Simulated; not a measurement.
# PdRb2Cl5, a composed functional: a self-consistent calculation at fixed positions

Program: an electronic-structure code (development build), plane waves with its own PAW datasets. The cell is a crystal's, with a point defect. It was generated, and needn't be a real material.

## Input

Lengths are in Å, energies in eV and positions fractional. Keys for the starting density, mixing and convergence are left out.

```yaml
crystal:
  lattice:
    - [-0.001881, 4.961581, 4.953059]
    - [4.967885, 0.024434, 4.926743]
    - [4.981887, 4.949268, 0.010432]
  atoms:
    - { symbol: Pd, position: [0.999866, 0.992297, 0.992294] }
    - { symbol: Rb, position: [0.245029, 0.258332, 0.235716] }
    - { symbol: Rb, position: [0.767549, 0.746518, 0.750466] }
    - { symbol: Cl, position: [0.764294, 0.237502, 0.234497] }
    - { symbol: Cl, position: [0.244579, 0.75657, 0.761332] }
    - { symbol: Cl, position: [0.748844, 0.239982, 0.758391] }
    - { symbol: Cl, position: [0.203141, 0.251837, 0.782017] }
    - { symbol: Cl, position: [0.750541, 0.757366, 0.267275] }
kpoints:
  mp_grid: { grid: [3, 3, 3], shift: [0.0, 0.0, 0.0] }
magnetization:
  spin_polarized: false
scf:
  occupations: { method: gaussian, width: 0.0352 }
  lower_state_search: "off"
hamiltonian:
  pseudopotentials: { kind: paw }
  xc: { exchange: r2scan, correlation: pbe }
basis:
  ecutwfc: 500
```

## Result

- Free energy: -18969.9118 eV per cell, -2371.2390 eV per atom (its zero depends on the PAW datasets)
- Energy extrapolated to zero smearing: -18969.9102 eV per cell
- Valence electrons: 71
- k-points at the start of the run: 14
- Spin: not polarised

Electrons near each atom are the smooth valence density's integral over a sphere (radii in Å: Pd 1.40, Rb 1.40, Cl 1.28). The spheres may overlap, only waves up to 11 Å⁻¹ are summed, and the values aren't ionic charges.

| Atom | Electrons |
|---|---|
| Pd 1 | 17.26 |
| Rb 2 | 7.46 |
| Rb 3 | 7.46 |
| Cl 4 | 6.21 |
| Cl 5 | 6.25 |
| Cl 6 | 6.20 |
| Cl 7 | 6.26 |
| Cl 8 | 6.22 |

Long-wave Fourier components of the smooth valence density, as its integral over the cell times exp(-iG·r), in electrons:

| h k l | d, Å | Re | Im |
|---|---|---|---|
| 1 0 0 | 5.733 | 19.0 | 6.23 |
| 1 1 1 | 5.730 | 16.7 | 7.45 |
| 0 0 1 | 5.713 | 18.1 | 6.63 |
| 0 1 0 | 5.692 | 16.3 | -5.19 |
| 0 1 1 | 4.976 | 7.33 | -1.21 |
| 1 0 1 | 4.943 | 18.7 | 0.66 |
| 1 1 0 | 4.935 | 7.68 | 0.47 |
| 1 1 2 | 3.511 | 18.1 | 0.62 |
| 1 0 -1 | 3.509 | 10.4 | -3.33 |
| 2 1 1 | 3.505 | 18.6 | -0.40 |
| 1 -1 0 | 3.502 | 18.2 | 1.24 |
| 1 2 1 | 3.498 | 9.87 | 2.33 |
| 0 1 -1 | 3.479 | 18.3 | -2.11 |
| 1 -1 -1 | 2.999 | 10.7 | 2.91 |

This state isn't known to be the ground state.
